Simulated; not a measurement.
# Cr4O6, PBE: a self-consistent calculation at fixed positions

Program: an electronic-structure code (development build), plane waves with its own PAW datasets. The cell is strained, with displaced atoms. It was generated, and needn't be a real material.

## Input

Lengths are in Å, energies in eV and positions fractional. Keys for the starting density, mixing and convergence are left out.

```yaml
crystal:
  lattice:
    - [5.30002712, -0.01630948, 0.044231]
    - [3.02660683, 4.3637813, 0.05952548]
    - [3.06883624, 1.61648248, 4.11575784]
  atoms:
    - { symbol: Cr, position: [0.11848914, 0.08942588, 0.10057457] }
    - { symbol: Cr, position: [0.41203494, 0.39104044, 0.38883417] }
    - { symbol: Cr, position: [0.90052767, 0.88669305, 0.90423223] }
    - { symbol: Cr, position: [0.58405379, 0.61498309, 0.5930696] }
    - { symbol: O, position: [0.69715736, 0.81697011, 0.23852101] }
    - { symbol: O, position: [0.24035183, 0.69773868, 0.80124298] }
    - { symbol: O, position: [0.80348994, 0.24602161, 0.69243525] }
    - { symbol: O, position: [0.29428551, 0.19534037, 0.74765708] }
    - { symbol: O, position: [0.77867733, 0.29572274, 0.19046842] }
    - { symbol: O, position: [0.21075729, 0.72454512, 0.31665457] }
kpoints:
  mp_grid: { grid: [5, 5, 5], shift: [0.5, 0.0, 0.5] }
magnetization:
  spin_polarized: false
scf:
  occupations: { method: fermi_dirac }
  lower_state_search: "off"
hamiltonian:
  pseudopotentials: { kind: paw }
  xc: pbe
basis:
  ecutwfc: 420
```

## Result

- Free energy: -16888.4983 eV per cell, -1688.8498 eV per atom (its zero depends on the PAW datasets)
- Energy extrapolated to zero smearing: -16888.3941 eV per cell
- Valence electrons: 92
- k-points at the start of the run: 63
- Spin: not polarised

Electrons near each atom are the smooth valence density's integral over a sphere (radii in Å: Cr 1.40, O 0.95). The spheres may overlap, only waves up to 11 Å⁻¹ are summed, and the values aren't ionic charges.

| Atom | Electrons |
|---|---|
| Cr 1 | 18.81 |
| Cr 2 | 18.82 |
| Cr 3 | 19.31 |
| Cr 4 | 18.47 |
| O 5 | 6.68 |
| O 6 | 6.75 |
| O 7 | 6.31 |
| O 8 | 6.52 |
| O 9 | 6.53 |
| O 10 | 6.62 |

Long-wave Fourier components of the smooth valence density, as its integral over the cell times exp(-iG·r), in electrons:

| h k l | d, Å | Re | Im |
|---|---|---|---|
| 1 1 1 | 4.511 | -1.81 | 0.38 |
| 0 0 1 | 4.077 | 0.23 | -1.01 |
| 1 0 0 | 4.059 | -0.77 | -1.50 |
| 0 1 0 | 4.051 | 0.88 | 1.32 |
| 0 1 1 | 3.640 | 20.0 | 0.75 |
| 1 0 1 | 3.617 | 22.5 | 1.17 |
| 1 1 0 | 3.558 | 20.1 | 0.22 |
| 1 1 2 | 2.676 | -35.6 | -0.71 |
| 1 2 1 | 2.638 | -35.7 | -0.60 |
| 2 1 1 | 2.634 | -35.4 | -0.77 |
| 1 -1 0 | 2.467 | 23.6 | 0.35 |
| 1 0 -1 | 2.460 | 24.5 | -0.83 |
| 0 1 -1 | 2.449 | 24.9 | -0.05 |
| 1 2 2 | 2.303 | 0.50 | 0.30 |

This state isn't known to be the ground state.
